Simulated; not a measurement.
# ErB6, PBE: a self-consistent calculation at fixed positions

Program: an electronic-structure code (development build), plane waves with its own PAW datasets. The cell is a known structure type with other elements put in, at an estimated volume. It was generated, and needn't be a real material.

## Input

Lengths are in Å, energies in eV and positions fractional. Keys for the starting density, mixing and convergence are left out.

```yaml
crystal:
  lattice:
    - [3.9639465, 0.0, 0.0]
    - [0.0, 3.9639465, 0.0]
    - [0.0, 0.0, 3.9639465]
  atoms:
    - { symbol: Er, position: [0.5, 0.5, 0.5], spin: 1.9 }
    - { symbol: B, position: [0.293, 0.0, 0.0] }
    - { symbol: B, position: [0.0, 0.293, 0.0] }
    - { symbol: B, position: [0.707, 0.0, 0.0] }
    - { symbol: B, position: [0.0, 0.707, 0.0] }
    - { symbol: B, position: [0.0, 0.0, 0.293] }
    - { symbol: B, position: [0.0, 0.0, 0.707] }
kpoints:
  mp_grid: { grid: [5, 5, 5], shift: [0.5, 0.5, 0.5] }
magnetization:
  spin_polarized: true
scf:
  occupations: { method: fermi_dirac }
hamiltonian:
  pseudopotentials: { kind: paw }
  xc: pbe
basis:
  ecutwfc: 420
```

## Result

- Free energy: -13025.0220 eV per cell, -1860.7174 eV per atom (its zero depends on the PAW datasets)
- Valence electrons: 40
- Spin: collinear
- Total spin moment of the cell: about 2.4 μB

Electrons near each atom are the smooth valence density's integral over a sphere (radii in Å: Er 1.40, B 1.15). The spheres may overlap, only waves up to 11 Å⁻¹ are summed, and the values aren't ionic charges. The spin moments are the program's own, from other spheres that don't overlap.

| Atom | Electrons | Spin moment, μB |
|---|---|---|
| Er 1 | 19.92 | 2.43 |
| B 2 | 4.04 | 0.00 |
| B 3 | 4.04 | 0.00 |
| B 4 | 4.04 | 0.00 |
| B 5 | 4.04 | 0.00 |
| B 6 | 4.04 | 0.00 |
| B 7 | 4.04 | 0.00 |

Long-wave Fourier components of the smooth valence density, as its integral over the cell times exp(-iG·r), in electrons:

| h k l | d, Å | Re | Im |
|---|---|---|---|
| 0 0 1 | 3.964 | -9.91 | 0.00 |
| 0 1 0 | 3.964 | -9.91 | 0.00 |
| 1 0 0 | 3.964 | -9.91 | 0.00 |
| 0 1 1 | 2.803 | 15.1 | 0.00 |
| 0 1 -1 | 2.803 | 15.1 | 0.00 |
| 1 0 1 | 2.803 | 15.1 | 0.00 |
| 1 0 -1 | 2.803 | 15.1 | 0.00 |
| 1 1 0 | 2.803 | 15.1 | 0.00 |
| 1 -1 0 | 2.803 | 15.1 | 0.00 |
| 1 1 1 | 2.289 | -13.2 | 0.00 |
| 1 1 -1 | 2.289 | -13.2 | 0.00 |
| 1 -1 1 | 2.289 | -13.2 | 0.00 |
| 1 -1 -1 | 2.289 | -13.2 | 0.00 |
| 0 0 2 | 1.982 | 11.4 | 0.00 |

This state isn't known to be the ground state. An open f shell has many self-consistent states, and a run often ends in a higher one.
